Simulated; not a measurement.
# SrFeO3, HSE06: a self-consistent calculation at fixed positions

Program: an electronic-structure code (development build), plane waves with its own PAW datasets. The cell is a known structure type with other elements put in, at an estimated volume. It was generated, and needn't be a real material.

## Input

Lengths are in Å, energies in eV and positions fractional. Keys for the starting density, mixing and convergence are left out.

```yaml
crystal:
  lattice:
    - [3.855444, 0.0, 0.0]
    - [0.0, 3.855444, 0.0]
    - [0.0, 0.0, 3.855444]
  atoms:
    - { symbol: Sr, position: [0.0, 0.0, 0.0] }
    - { symbol: Fe, position: [0.5, 0.5, 0.5], spin: 4.0 }
    - { symbol: O, position: [0.0, 0.5, 0.5] }
    - { symbol: O, position: [0.5, 0.0, 0.5] }
    - { symbol: O, position: [0.5, 0.5, 0.0] }
kpoints:
  mp_grid: { grid: [3, 3, 3], shift: [0, 0, 0] }
magnetization:
  spin_polarized: true
scf:
  occupations: { method: fermi_dirac }
hamiltonian:
  pseudopotentials: { kind: paw }
  xc: hse06
basis:
  ecutwfc: 420
```

## Result

The hybrid ran on the mesh above. Its free energy and density were then corrected to a 5×5×5 mesh, by adding the change that a PBE run showed between the two meshes.

- Free energy: -9730.0953 eV per cell, -1946.0191 eV per atom (its zero depends on the PAW datasets)
- Valence electrons: 44
- k-points at the start of the run: 4
- Spin: collinear
- Total spin moment of the cell: about 3.7 μB

Electrons near each atom are the smooth valence density's integral over a sphere (radii in Å: Sr 1.40, Fe 1.40, O 0.95). The spheres may overlap, only waves up to 11 Å⁻¹ are summed, and the values aren't ionic charges. The spin moments are the program's own, from other spheres that don't overlap.

| Atom | Electrons | Spin moment, μB |
|---|---|---|
| Sr 1 | 8.03 | 0.00 |
| Fe 2 | 16.47 | 3.53 |
| O 3 | 5.72 | 0.03 |
| O 4 | 5.72 | 0.03 |
| O 5 | 5.72 | 0.03 |

Long-wave Fourier components of the smooth valence density, as its integral over the cell times exp(-iG·r), in electrons:

| h k l | d, Å | Re | Im |
|---|---|---|---|
| 0 0 1 | 3.855 | -11.6 | 0.00 |
| 0 1 0 | 3.855 | -11.6 | 0.00 |
| 1 0 0 | 3.855 | -11.6 | 0.00 |
| 0 1 1 | 2.726 | 10.3 | 0.00 |
| 0 1 -1 | 2.726 | 10.3 | 0.00 |
| 1 0 1 | 2.726 | 10.3 | 0.00 |
| 1 0 -1 | 2.726 | 10.3 | 0.00 |
| 1 1 0 | 2.726 | 10.3 | 0.00 |
| 1 -1 0 | 2.726 | 10.3 | 0.00 |
| 1 1 1 | 2.226 | 4.26 | 0.00 |
| 1 1 -1 | 2.226 | 4.26 | 0.00 |
| 1 -1 1 | 2.226 | 4.26 | 0.00 |
| 1 -1 -1 | 2.226 | 4.26 | 0.00 |
| 0 0 2 | 1.928 | 18.6 | 0.00 |

This state isn't known to be the ground state. A hybrid can settle in a wrong state on a partly filled d or f shell, so these values are doubtful.
